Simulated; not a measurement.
# Pb2Rh2, LDA with spin-orbit coupling: a self-consistent calculation at fixed positions

Program: an electronic-structure code (development build), plane waves with its own PAW datasets. The cell is a known structure type with other elements put in, at an estimated volume. It was generated, and needn't be a real material.

## Input

Lengths are in Å, energies in eV and positions fractional. Keys for the starting density, mixing and convergence are left out.

```yaml
crystal:
  lattice:
    - [4.000599, 0.0, 0.0]
    - [-2.000299, 3.464621, 0.0]
    - [0.0, 0.0, 5.576592]
  atoms:
    - { symbol: Pb, position: [0.3333, 0.6667, 0.25] }
    - { symbol: Pb, position: [0.6666, 0.3333, 0.75] }
    - { symbol: Rh, position: [0.0, 0.0, 0.0] }
    - { symbol: Rh, position: [0.0, 0.0, 0.5] }
kpoints:
  mp_grid: { grid: [5, 5, 3], shift: [0.0, 0.0, 0.5] }
magnetization:
  noncollinear: true
  spin_orbit: true
scf:
  occupations: { method: methfessel_paxton, width: 0.0394 }
hamiltonian:
  pseudopotentials: { kind: paw_fr }
  xc: lda
basis:
  ecutwfc: 420
```

## Result

- Free energy: -35839.4535 eV per cell, -8959.8634 eV per atom (its zero depends on the PAW datasets)
- Energy extrapolated to zero smearing: -35839.4533 eV per cell
- Valence electrons: 62
- k-points at the start of the run: 18
- Spin: spinor wavefunctions, with every site's spin moment under 0.01 μB

Electrons near each atom are the smooth valence density's integral over a sphere (radii in Å: Pb 1.40, Rh 1.40). The spheres may overlap, only waves up to 11 Å⁻¹ are summed, and the values aren't ionic charges.

| Atom | Electrons |
|---|---|
| Pb 1 | 12.30 |
| Pb 2 | 12.30 |
| Rh 3 | 16.45 |
| Rh 4 | 16.45 |

Long-wave Fourier components of the smooth valence density, as the integral over the cell of the density times exp(-iG·r), in electrons:

| h k l | d, Å | Re | Im |
|---|---|---|---|
| 0 1 0 | 3.465 | 15.4 | 0.00 |
| 1 0 0 | 3.465 | 15.3 | 0.00 |
| 1 -1 0 | 3.465 | 15.3 | 0.00 |
| 0 1 1 | 2.943 | 12.7 | 0.00 |
| 0 1 -1 | 2.943 | -12.7 | 0.00 |
| 1 0 1 | 2.943 | -12.7 | 0.00 |
| 1 0 -1 | 2.943 | 12.7 | 0.00 |
| 1 -1 1 | 2.943 | 12.7 | 0.00 |
| 1 -1 -1 | 2.943 | -12.7 | 0.00 |
| 0 0 2 | 2.788 | 6.22 | 0.00 |
| 0 1 2 | 2.172 | 20.0 | 0.00 |
| 0 1 -2 | 2.172 | 20.0 | 0.00 |
| 1 0 2 | 2.172 | 20.0 | 0.00 |
| 1 0 -2 | 2.172 | 20.0 | 0.00 |

This state isn't known to be the ground state.
